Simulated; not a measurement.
# NaBr2, r2SCAN: a self-consistent calculation at fixed positions

Program: an electronic-structure code (development build), plane waves with its own PAW datasets. The system is an isolated atom, molecule or cluster in a periodic box.

## Input

Lengths are in Å, energies in eV and positions fractional. Keys for the starting density, mixing and convergence are left out.

```yaml
crystal:
  lattice:
    - [10.543202, 0.0, 0.0]
    - [0.0, 11.222103, 0.0]
    - [0.0, 0.0, 10.110764]
  atoms:
    - { symbol: Na, position: [0.4685958, 0.574980121, 0.602795498] }
    - { symbol: Br, position: [0.619087172, 0.642131143, 0.397204502] }
    - { symbol: Br, position: [0.380912828, 0.357868857, 0.579198628] }
kpoints:
  mp_grid: { grid: [1, 1, 1], shift: [0.0, 0.0, 0.0] }
magnetization:
  spin_polarized: true
scf:
  occupations: { method: fermi_dirac, width: 0.0871 }
hamiltonian:
  pseudopotentials: { kind: paw }
  xc: r2scan
basis:
  ecutwfc: 500
```

## Result

- Free energy: -7075.4988 eV per cell, -2358.4996 eV per atom (its zero depends on the PAW datasets)
- Energy extrapolated to zero smearing: -7075.4288 eV per cell
- Valence electrons: 23
- k-points at the start of the run: 1
- Spin: collinear
- Total spin moment of the cell: about 1.0 μB

Electrons near each atom are the smooth valence density's integral over a sphere (radii in Å: Na 1.40, Br 1.40). The spheres may overlap, only waves up to 11 Å⁻¹ are summed, and the values aren't ionic charges. The spin moments are the program's own, from other spheres that don't overlap.

| Atom | Electrons | Spin moment, μB |
|---|---|---|
| Na 1 | 8.23 | 0.00 |
| Br 2 | 5.92 | 0.35 |
| Br 3 | 5.94 | 0.32 |

Long-wave Fourier components of the smooth valence density, as its integral over the cell times exp(-iG·r), in electrons:

| h k l | d, Å | Re | Im |
|---|---|---|---|
| 0 1 0 | 11.222 | -15.9 | 3.69 |
| 1 0 0 | 10.543 | -18.0 | -1.61 |
| 0 0 1 | 10.111 | -17.9 | 4.07 |
| 1 1 0 | 7.684 | 6.89 | -2.13 |
| 1 -1 0 | 7.684 | 18.8 | 4.98 |
| 0 1 1 | 7.512 | 15.5 | -6.35 |
| 0 1 -1 | 7.512 | 9.26 | 1.29 |
| 1 0 1 | 7.298 | 19.4 | -2.56 |
| 1 0 -1 | 7.298 | 8.51 | 5.73 |
| 1 1 1 | 6.118 | -10.4 | 5.83 |
| 1 1 -1 | 6.118 | -0.39 | -3.33 |
| 1 -1 1 | 6.118 | -16.6 | -0.82 |
| 1 -1 -1 | 6.118 | -12.7 | -6.89 |
| 0 2 0 | 5.611 | 2.31 | -6.26 |

This state isn't known to be the ground state.
